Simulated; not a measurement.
# Br8Ba4, PBE: a self-consistent calculation at fixed positions

Program: an electronic-structure code (development build), plane waves with its own PAW datasets. The cell is a slab in vacuum. It was generated, and needn't be a real material.

## Input

Lengths are in Å, energies in eV and positions fractional. Keys for the starting density, mixing and convergence are left out.

```yaml
crystal:
  lattice:
    - [11.189095, 0.0, 0.0]
    - [0.080369, -8.22405, 0.0]
    - [0.0, 0.0, 16.080651]
  atoms:
    - { symbol: Br, position: [0.722392, 0.033514, 0.161864] }
    - { symbol: Br, position: [0.226903, 0.477085, 0.170122] }
    - { symbol: Br, position: [0.576986, 0.532584, 0.115095] }
    - { symbol: Br, position: [0.075919, 0.97146, 0.116187] }
    - { symbol: Ba, position: [0.956117, 0.245073, 0.234097] }
    - { symbol: Ba, position: [0.445202, 0.256039, 0.240377] }
    - { symbol: Ba, position: [0.362676, 0.742005, 0.039677] }
    - { symbol: Ba, position: [0.851632, 0.745818, 0.043063] }
    - { symbol: Br, position: [0.402763, 0.147637, 0.04361] }
    - { symbol: Br, position: [0.89256, 0.362649, 0.050243] }
    - { symbol: Br, position: [0.914514, 0.636346, 0.237474] }
    - { symbol: Br, position: [0.420363, 0.858642, 0.224562] }
kpoints:
  mp_grid: { grid: [2, 3, 1], shift: [0.5, 0.5, 0.0] }
magnetization:
  spin_polarized: false
scf:
  occupations: { method: fermi_dirac }
  lower_state_search: "off"
hamiltonian:
  pseudopotentials: { kind: paw }
  xc: pbe
basis:
  ecutwfc: 420
```

## Result

- Free energy: -46084.5046 eV per cell, -3840.3754 eV per atom (its zero depends on the PAW datasets)
- Energy extrapolated to zero smearing: -46084.5046 eV per cell
- Valence electrons: 96
- k-points at the start of the run: 3
- Spin: not polarised

Electrons near each atom are the smooth valence density's integral over a sphere (radii in Å: Br 1.40, Ba 1.40). The spheres may overlap, only waves up to 11 Å⁻¹ are summed, and the values aren't ionic charges.

| Atom | Electrons |
|---|---|
| Br 1 | 6.05 |
| Br 2 | 6.05 |
| Br 3 | 6.06 |
| Br 4 | 6.06 |
| Ba 5 | 7.29 |
| Ba 6 | 7.28 |
| Ba 7 | 7.29 |
| Ba 8 | 7.28 |
| Br 9 | 6.04 |
| Br 10 | 6.07 |
| Br 11 | 6.05 |
| Br 12 | 6.06 |

Long-wave Fourier components of the smooth valence density, as its integral over the cell times exp(-iG·r), in electrons:

| h k l | d, Å | Re | Im |
|---|---|---|---|
| 0 0 1 | 16.081 | 51.9 | -62.6 |
| 1 0 0 | 11.189 | -0.82 | 0.40 |
| 1 0 1 | 9.184 | -1.09 | 0.54 |
| 1 0 -1 | 9.184 | -1.11 | 0.85 |
| 0 1 0 | 8.224 | -1.17 | -0.02 |
| 0 0 2 | 8.040 | -8.59 | -45.1 |
| 0 1 1 | 7.322 | -4.74 | 6.28 |
| 0 1 -1 | 7.322 | 4.28 | 4.66 |
| 1 1 0 | 6.658 | -4.28 | -2.40 |
| 1 -1 0 | 6.596 | -3.27 | -1.58 |
| 1 0 2 | 6.529 | -0.35 | 1.31 |
| 1 0 -2 | 6.529 | -1.89 | 0.74 |
| 1 1 1 | 6.151 | 1.80 | -0.52 |
| 1 1 -1 | 6.151 | -0.53 | -6.55 |

This state isn't known to be the ground state.
